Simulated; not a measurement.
# O7Li2Ta2LaMn, r2SCAN: a self-consistent calculation at fixed positions

Program: an electronic-structure code (development build), plane waves with its own PAW datasets. The cell is a crystal's, with a point defect. It was generated, and needn't be a real material.

## Input

Lengths are in Å, energies in eV and positions fractional. Keys for the starting density, mixing and convergence are left out.

```yaml
crystal:
  lattice:
    - [-0.047451, 3.853078, 0.018371]
    - [4.066275, -0.047451, 0.067385]
    - [1.845551, 1.85814, -9.51884]
  atoms:
    - { symbol: O, position: [0.266952, 0.311747, 0.421007] }
    - { symbol: O, position: [0.714855, 0.712407, 0.564413] }
    - { symbol: O, position: [0.515407, 0.509308, 0.998363] }
    - { symbol: Li, position: [0.740352, 0.243562, 0.480255] }
    - { symbol: Li, position: [0.229946, 0.709832, 0.508025] }
    - { symbol: O, position: [0.591337, 0.075088, 0.807508] }
    - { symbol: O, position: [0.119967, 0.628226, 0.810316] }
    - { symbol: O, position: [0.352966, 0.867141, 0.18801] }
    - { symbol: O, position: [0.920318, 0.419134, 0.197443] }
    - { symbol: Ta, position: [0.419218, 0.42004, 0.219547] }
    - { symbol: Ta, position: [0.619901, 0.583015, 0.786533] }
    - { symbol: La, position: [0.996569, 0.009954, 0.996008] }
    - { symbol: Mn, position: [0.831405, 0.780162, 0.340925] }
kpoints:
  mp_grid: { grid: [5, 5, 2], shift: [0.5, 0.0, 0.5] }
magnetization:
  spin_polarized: false
scf:
  occupations: { method: gaussian, width: 0.0972 }
  lower_state_search: "off"
hamiltonian:
  pseudopotentials: { kind: paw }
  xc: r2scan
basis:
  ecutwfc: 500
```

## Result

- Free energy: -34457.2294 eV per cell, -2650.5561 eV per atom (its zero depends on the PAW datasets)
- Energy extrapolated to zero smearing: -34457.2035 eV per cell
- Valence electrons: 100
- k-points at the start of the run: 25
- Spin: not polarised

Electrons near each atom are the smooth valence density's integral over a sphere (radii in Å: O 0.95, Li 1.40, Ta 1.40, La 1.40, Mn 1.40). The spheres may overlap, only waves up to 11 Å⁻¹ are summed, and the values aren't ionic charges.

| Atom | Electrons |
|---|---|
| O 1 | 5.75 |
| O 2 | 5.70 |
| O 3 | 5.81 |
| Li 4 | 3.35 |
| Li 5 | 3.47 |
| O 6 | 5.80 |
| O 7 | 5.88 |
| O 8 | 5.87 |
| O 9 | 5.91 |
| Ta 10 | 12.31 |
| Ta 11 | 11.78 |
| La 12 | 8.19 |
| Mn 13 | 14.49 |

Long-wave Fourier components of the smooth valence density, as its integral over the cell times exp(-iG·r), in electrons:

| h k l | d, Å | Re | Im |
|---|---|---|---|
| 0 0 1 | 9.557 | 4.99 | -12.6 |
| 0 0 2 | 4.779 | -14.9 | 14.0 |
| 0 1 0 | 4.003 | -15.4 | 14.8 |
| 0 1 1 | 3.948 | -2.93 | -4.52 |
| 1 0 0 | 3.784 | -7.43 | 10.1 |
| 1 0 1 | 3.769 | -9.12 | -11.2 |
| 0 1 -1 | 3.480 | 1.79 | -5.96 |
| 0 1 2 | 3.375 | 3.83 | -3.60 |
| 1 0 -1 | 3.311 | 0.57 | 0.07 |
| 1 0 2 | 3.282 | 0.17 | 1.79 |
| 0 0 3 | 3.186 | -10.6 | -1.04 |
| 0 1 -2 | 2.833 | 10.5 | -6.43 |
| 1 -1 0 | 2.830 | 17.2 | -3.20 |
| 1 1 1 | 2.762 | 17.7 | -0.75 |

This state isn't known to be the ground state.
